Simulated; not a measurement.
# IO3Rb, a composed functional: a self-consistent calculation at fixed positions

Program: an electronic-structure code (development build), plane waves with its own PAW datasets. The cell is a known structure type with other elements put in, at an estimated volume. It was generated, and needn't be a real material.

## Input

Lengths are in Å, energies in eV and positions fractional. Keys for the starting density, mixing and convergence are left out.

```yaml
crystal:
  lattice:
    - [3.230168, 1.864933, 2.691705]
    - [-3.230168, 1.864933, 2.691705]
    - [0.0, -3.729877, 2.691705]
  atoms:
    - { symbol: I, position: [0.5, 0.5, 0.5] }
    - { symbol: O, position: [0.5442, 0.1072, 0.5442] }
    - { symbol: O, position: [0.5442, 0.5442, 0.1072] }
    - { symbol: O, position: [0.1072, 0.5442, 0.5442] }
    - { symbol: Rb, position: [0.0093, 0.0093, 0.0093] }
kpoints:
  mp_grid: { grid: [2, 2, 2], shift: [0, 0, 0] }
magnetization:
  spin_polarized: false
scf:
  occupations: { method: gaussian, width: 0.1288 }
hamiltonian:
  pseudopotentials: { kind: paw }
  xc:
    exchange: pbe
    correlation: pbe
    exx: { coeff: 0.494, omega: 0.204 }
basis:
  ecutwfc: 420
```

## Result

The hybrid ran on the mesh above. Its free energy and density were then corrected to a 4×4×4 mesh, by adding the change that a PBE run showed between the two meshes.

- Free energy: -12491.6808 eV per cell, -2498.3362 eV per atom (its zero depends on the PAW datasets)
- Valence electrons: 44
- k-points at the start of the run: 4
- Spin: not polarised

Electrons near each atom are the smooth valence density's integral over a sphere (radii in Å: I 1.40, O 0.95, Rb 1.40). The spheres may overlap, only waves up to 11 Å⁻¹ are summed, and the values aren't ionic charges.

| Atom | Electrons |
|---|---|
| I 1 | 15.92 |
| O 2 | 5.76 |
| O 3 | 5.76 |
| O 4 | 5.76 |
| Rb 5 | 7.46 |

Long-wave Fourier components of the smooth valence density, as its integral over the cell times exp(-iG·r), in electrons:

| h k l | d, Å | Re | Im |
|---|---|---|---|
| 0 0 1 | 4.599 | -12.8 | -0.73 |
| 0 1 0 | 4.599 | -12.8 | -0.73 |
| 1 0 0 | 4.599 | -12.8 | -0.73 |
| 0 1 1 | 3.274 | 13.6 | 4.69 |
| 1 1 0 | 3.274 | 13.6 | 4.69 |
| 1 0 1 | 3.274 | 13.6 | 4.69 |
| 0 1 -1 | 3.230 | 10.9 | 0.00 |
| 1 -1 0 | 3.230 | 10.9 | 0.00 |
| 1 0 -1 | 3.230 | 10.9 | 0.00 |
| 1 1 1 | 2.692 | -1.21 | -12.4 |
| 1 1 -1 | 2.643 | 5.15 | -4.82 |
| 1 -1 1 | 2.643 | 5.15 | -4.82 |
| 1 -1 -1 | 2.643 | 5.15 | 4.82 |
| 0 0 2 | 2.299 | 17.2 | -7.84 |

This state isn't known to be the ground state.
